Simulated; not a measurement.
# Pt4O8H4, PBE: a self-consistent calculation at fixed positions

Program: an electronic-structure code (development build), plane waves with its own PAW datasets. The cell is a known structure type with other elements put in, then strained and with its atoms displaced. It was generated, and needn't be a real material.

## Input

Lengths are in Å, energies in eV and positions fractional. Keys for the starting density, mixing and convergence are left out.

```yaml
crystal:
  lattice:
    - [10.197435, -0.017681, -0.008246]
    - [-0.005361, 3.092755, -0.000318]
    - [-0.003812, -0.000484, 4.717821]
  atoms:
    - { symbol: Pt, position: [0.85943, 0.261161, 0.030737] }
    - { symbol: Pt, position: [0.652129, 0.760291, 0.560288] }
    - { symbol: Pt, position: [0.360404, 0.203592, 0.440606] }
    - { symbol: Pt, position: [0.145284, 0.752901, 0.933595] }
    - { symbol: O, position: [0.207663, 0.247022, 0.686471] }
    - { symbol: O, position: [0.29362, 0.771093, 0.203201] }
    - { symbol: O, position: [0.703464, 0.252663, 0.791058] }
    - { symbol: O, position: [0.799527, 0.748585, 0.296362] }
    - { symbol: O, position: [0.054179, 0.23757, 0.197996] }
    - { symbol: O, position: [0.45658, 0.739094, 0.713556] }
    - { symbol: O, position: [0.551291, 0.263069, 0.292094] }
    - { symbol: O, position: [0.937861, 0.741251, 0.802162] }
    - { symbol: H, position: [0.081126, 0.240347, 0.385636] }
    - { symbol: H, position: [0.410402, 0.739066, 0.906021] }
    - { symbol: H, position: [0.583243, 0.265764, 0.074689] }
    - { symbol: H, position: [0.91441, 0.757378, 0.591467] }
kpoints:
  mp_grid: { grid: [2, 6, 4], shift: [0.0, 0.0, 0.5] }
magnetization:
  spin_polarized: false
scf:
  occupations: { method: fermi_dirac, width: 0.0289 }
  lower_state_search: "off"
hamiltonian:
  pseudopotentials: { kind: paw }
  xc: pbe
basis:
  ecutwfc: 420
```

## Result

- Free energy: -54679.4875 eV per cell, -3417.4680 eV per atom (its zero depends on the PAW datasets)
- Energy extrapolated to zero smearing: -54679.4767 eV per cell
- Valence electrons: 124
- k-points at the start of the run: 24
- Spin: not polarised

Electrons near each atom are the smooth valence density's integral over a sphere (radii in Å: Pt 1.40, O 0.95, H 0.66). The spheres may overlap, only waves up to 11 Å⁻¹ are summed, and the values aren't ionic charges.

| Atom | Electrons |
|---|---|
| Pt 1 | 17.40 |
| Pt 2 | 17.40 |
| Pt 3 | 17.41 |
| Pt 4 | 17.23 |
| O 5 | 5.72 |
| O 6 | 5.75 |
| O 7 | 5.79 |
| O 8 | 5.70 |
| O 9 | 5.89 |
| O 10 | 5.79 |
| O 11 | 5.75 |
| O 12 | 5.86 |
| H 13 | 1.16 |
| H 14 | 0.92 |
| H 15 | 0.81 |
| H 16 | 0.92 |

Long-wave Fourier components of the smooth valence density, as its integral over the cell times exp(-iG·r), in electrons:

| h k l | d, Å | Re | Im |
|---|---|---|---|
| 1 0 0 | 10.197 | 0.31 | 0.91 |
| 2 0 0 | 5.099 | -14.0 | 1.03 |
| 0 0 1 | 4.718 | 0.74 | 2.98 |
| 1 0 -1 | 4.284 | 35.8 | -1.13 |
| 1 0 1 | 4.279 | 31.1 | 1.42 |
| 2 0 -1 | 3.466 | -11.4 | 2.41 |
| 2 0 1 | 3.460 | 14.6 | -0.69 |
| 3 0 0 | 3.399 | -1.28 | -0.26 |
| 0 1 0 | 3.093 | 3.26 | 0.53 |
| 1 -1 0 | 2.962 | -1.51 | -3.77 |
| 1 1 0 | 2.957 | -2.43 | -3.20 |
| 3 0 -1 | 2.760 | -26.6 | 4.72 |
| 3 0 1 | 2.756 | -28.2 | 0.61 |
| 2 -1 0 | 2.648 | -17.7 | 3.27 |

This state isn't known to be the ground state.
